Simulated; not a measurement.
# TlSKNi2, r2SCAN: a self-consistent calculation at fixed positions

Program: an electronic-structure code (development build), plane waves with its own PAW datasets. The cell is a crystal's, with a point defect. It was generated, and needn't be a real material.

## Input

Lengths are in Å, energies in eV and positions fractional. Keys for the starting density, mixing and convergence are left out.

```yaml
crystal:
  lattice:
    - [-0.012514, 3.760636, -0.023851]
    - [4.051544, -0.012514, -0.122546]
    - [2.226867, 1.914417, -7.105044]
  atoms:
    - { symbol: Tl, position: [0.39362, 0.331615, 0.261077] }
    - { symbol: S, position: [0.587757, 0.692468, 0.727541] }
    - { symbol: K, position: [0.95605, 0.970106, 0.007802] }
    - { symbol: Ni, position: [0.795832, 0.265378, 0.473932] }
    - { symbol: Ni, position: [0.191918, 0.714491, 0.525875] }
kpoints:
  mp_grid: { grid: [5, 5, 3], shift: [0.0, 0.5, 0.0] }
magnetization:
  spin_polarized: false
scf:
  occupations: { method: fermi_dirac }
  lower_state_search: "off"
hamiltonian:
  pseudopotentials: { kind: paw }
  xc: r2scan
basis:
  ecutwfc: 500
```

## Result

- Free energy: -25597.4766 eV per cell, -5119.4953 eV per atom (its zero depends on the PAW datasets)
- Energy extrapolated to zero smearing: -25597.4214 eV per cell
- Valence electrons: 64
- k-points at the start of the run: 38
- Spin: not polarised

Electrons near each atom are the smooth valence density's integral over a sphere (radii in Å: Tl 1.40, S 1.32, K 1.40, Ni 1.38). The spheres may overlap, only waves up to 11 Å⁻¹ are summed, and the values aren't ionic charges.

| Atom | Electrons |
|---|---|
| Tl 1 | 11.53 |
| S 2 | 5.27 |
| K 3 | 7.87 |
| Ni 4 | 17.59 |
| Ni 5 | 17.46 |

Long-wave Fourier components of the smooth valence density, as its integral over the cell times exp(-iG·r), in electrons:

| h k l | d, Å | Re | Im |
|---|---|---|---|
| 0 0 1 | 7.022 | -27.3 | -6.61 |
| 0 1 1 | 3.951 | -4.69 | 3.93 |
| 0 1 0 | 3.828 | -4.39 | -3.32 |
| 1 0 1 | 3.644 | -5.16 | 4.77 |
| 1 0 0 | 3.621 | 5.70 | -1.32 |
| 0 0 2 | 3.511 | 21.9 | -0.20 |
| 0 1 2 | 3.156 | 15.9 | 4.30 |
| 0 1 -1 | 2.974 | 22.1 | -0.69 |
| 1 0 2 | 2.950 | 13.1 | 3.61 |
| 1 0 -1 | 2.914 | -2.06 | -1.86 |
| 1 -1 0 | 2.764 | -13.5 | 0.00 |
| 1 1 1 | 2.745 | -11.9 | -0.22 |
| 1 1 2 | 2.601 | 28.8 | 0.24 |
| 1 -1 -1 | 2.600 | 31.0 | 3.79 |

This state isn't known to be the ground state.
